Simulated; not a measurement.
# K2H8Al2, PBE: a self-consistent calculation at fixed positions

Program: an electronic-structure code (development build), plane waves with its own PAW datasets. The cell is a slab in vacuum. It was generated, and needn't be a real material.

## Input

Lengths are in Å, energies in eV and positions fractional. Keys for the starting density, mixing and convergence are left out.

```yaml
crystal:
  lattice:
    - [5.412771, 0.0, 0.0]
    - [-0.023307, -5.400128, 0.0]
    - [0.0, 0.0, 17.130168]
  atoms:
    - { symbol: K, position: [0.242077, 0.487529, 0.093005] }
    - { symbol: K, position: [0.260734, 0.974893, 0.268988] }
    - { symbol: H, position: [0.981542, 0.098574, 0.154183] }
    - { symbol: H, position: [0.634123, 0.751855, 0.342134] }
    - { symbol: H, position: [0.475603, 0.880443, 0.153299] }
    - { symbol: H, position: [0.859645, 0.237666, 0.338741] }
    - { symbol: H, position: [0.497159, 0.400257, 0.208717] }
    - { symbol: H, position: [0.87344, 0.728706, 0.029571] }
    - { symbol: H, position: [0.021958, 0.590436, 0.214486] }
    - { symbol: H, position: [0.658141, 0.248614, 0.026726] }
    - { symbol: Al, position: [0.755401, 0.979542, 0.091273] }
    - { symbol: Al, position: [0.751571, 0.504833, 0.271] }
kpoints:
  mp_grid: { grid: [4, 4, 1], shift: [0.0, 0.0, 0.0] }
magnetization:
  spin_polarized: false
scf:
  occupations: { method: fermi_dirac }
  lower_state_search: "off"
hamiltonian:
  pseudopotentials: { kind: paw }
  xc: pbe
basis:
  ecutwfc: 420
```

## Result

- Free energy: -4277.5014 eV per cell, -356.4585 eV per atom (its zero depends on the PAW datasets)
- Energy extrapolated to zero smearing: -4277.5014 eV per cell
- Valence electrons: 32
- k-points at the start of the run: 10
- Spin: not polarised

Electrons near each atom are the smooth valence density's integral over a sphere (radii in Å: K 1.40, H 0.66, Al 1.40). The spheres may overlap, only waves up to 11 Å⁻¹ are summed, and the values aren't ionic charges.

| Atom | Electrons |
|---|---|
| K 1 | 7.83 |
| K 2 | 7.83 |
| H 3 | 0.66 |
| H 4 | 0.60 |
| H 5 | 0.63 |
| H 6 | 0.59 |
| H 7 | 0.64 |
| H 8 | 0.62 |
| H 9 | 0.64 |
| H 10 | 0.60 |
| Al 11 | 1.94 |
| Al 12 | 1.90 |

Long-wave Fourier components of the smooth valence density, as its integral over the cell times exp(-iG·r), in electrons:

| h k l | d, Å | Re | Im |
|---|---|---|---|
| 0 0 1 | 17.130 | 10.7 | -23.5 |
| 0 0 2 | 8.565 | -7.48 | -8.77 |
| 0 0 3 | 5.710 | 2.01 | -0.71 |
| 1 0 0 | 5.413 | 0.06 | -7.85 |
| 0 1 0 | 5.400 | -0.21 | 0.83 |
| 1 0 1 | 5.161 | -6.44 | -3.00 |
| 1 0 -1 | 5.161 | 7.48 | -3.42 |
| 0 1 1 | 5.150 | -3.77 | -2.43 |
| 0 1 -1 | 5.150 | -5.72 | 1.57 |
| 1 0 2 | 4.576 | -3.98 | 3.60 |
| 1 0 -2 | 4.576 | 5.30 | 4.57 |
| 0 1 2 | 4.568 | -6.92 | 4.35 |
| 0 1 -2 | 4.568 | -5.88 | -6.73 |
| 0 0 4 | 4.282 | 1.36 | -9.03 |

This state isn't known to be the ground state.
